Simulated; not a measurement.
# HfC, a composed functional: a self-consistent calculation at fixed positions

Program: an electronic-structure code (development build), plane waves with its own PAW datasets. The cell matches entry 9008641 of the Crystallography Open Database, at 0.981 times its volume per atom.

## Input

Lengths are in Å, energies in eV and positions fractional. Keys for the starting density, mixing and convergence are left out.

```yaml
crystal:
  lattice:
    - [0.0, 2.214843, 2.214843]
    - [2.214843, 0.0, 2.214843]
    - [2.214843, 2.214843, 0.0]
  atoms:
    - { symbol: Hf, position: [0.0, 0.0, 0.0] }
    - { symbol: C, position: [0.5, 0.5, 0.5] }
kpoints:
  mp_grid: { grid: [7, 7, 7], shift: [0.0, 0.0, 0.0] }
magnetization:
  spin_polarized: false
scf:
  occupations: { method: fermi_dirac }
  lower_state_search: "off"
hamiltonian:
  pseudopotentials: { kind: paw }
  xc: { exchange: r2scan, correlation: pbesol }
basis:
  ecutwfc: 500
```

## Result

- Free energy: -15999.6028 eV per cell, -7999.8014 eV per atom (its zero depends on the PAW datasets)
- Energy extrapolated to zero smearing: -15999.5979 eV per cell
- Valence electrons: 30
- k-points at the start of the run: 20
- Spin: not polarised

Electrons near each atom are the smooth valence density's integral over a sphere (radii in Å: Hf 1.40, C 1.06). The spheres may overlap, only waves up to 11 Å⁻¹ are summed, and the values aren't ionic charges.

| Atom | Electrons |
|---|---|
| Hf 1 | 24.69 |
| C 2 | 4.21 |

Long-wave Fourier components of the smooth valence density, as its integral over the cell times exp(-iG·r), in electrons:

| h k l | d, Å | Re | Im |
|---|---|---|---|
| 0 1 0 | 2.558 | 13.5 | 0.00 |
| 1 0 0 | 2.558 | 13.5 | 0.00 |
| 1 1 1 | 2.558 | 13.5 | 0.00 |
| 0 0 1 | 2.558 | 13.5 | 0.00 |
| 0 1 1 | 2.215 | 15.3 | 0.00 |
| 1 0 1 | 2.215 | 15.3 | 0.00 |
| 1 1 0 | 2.215 | 15.3 | 0.00 |
| 0 1 -1 | 1.566 | 9.02 | 0.00 |
| 1 0 -1 | 1.566 | 9.02 | 0.00 |
| 1 1 2 | 1.566 | 9.02 | 0.00 |
| 1 2 1 | 1.566 | 9.02 | 0.00 |
| 1 -1 0 | 1.566 | 9.02 | 0.00 |
| 2 1 1 | 1.566 | 9.02 | 0.00 |
| 0 2 1 | 1.336 | 5.87 | 0.00 |

This state isn't known to be the ground state.
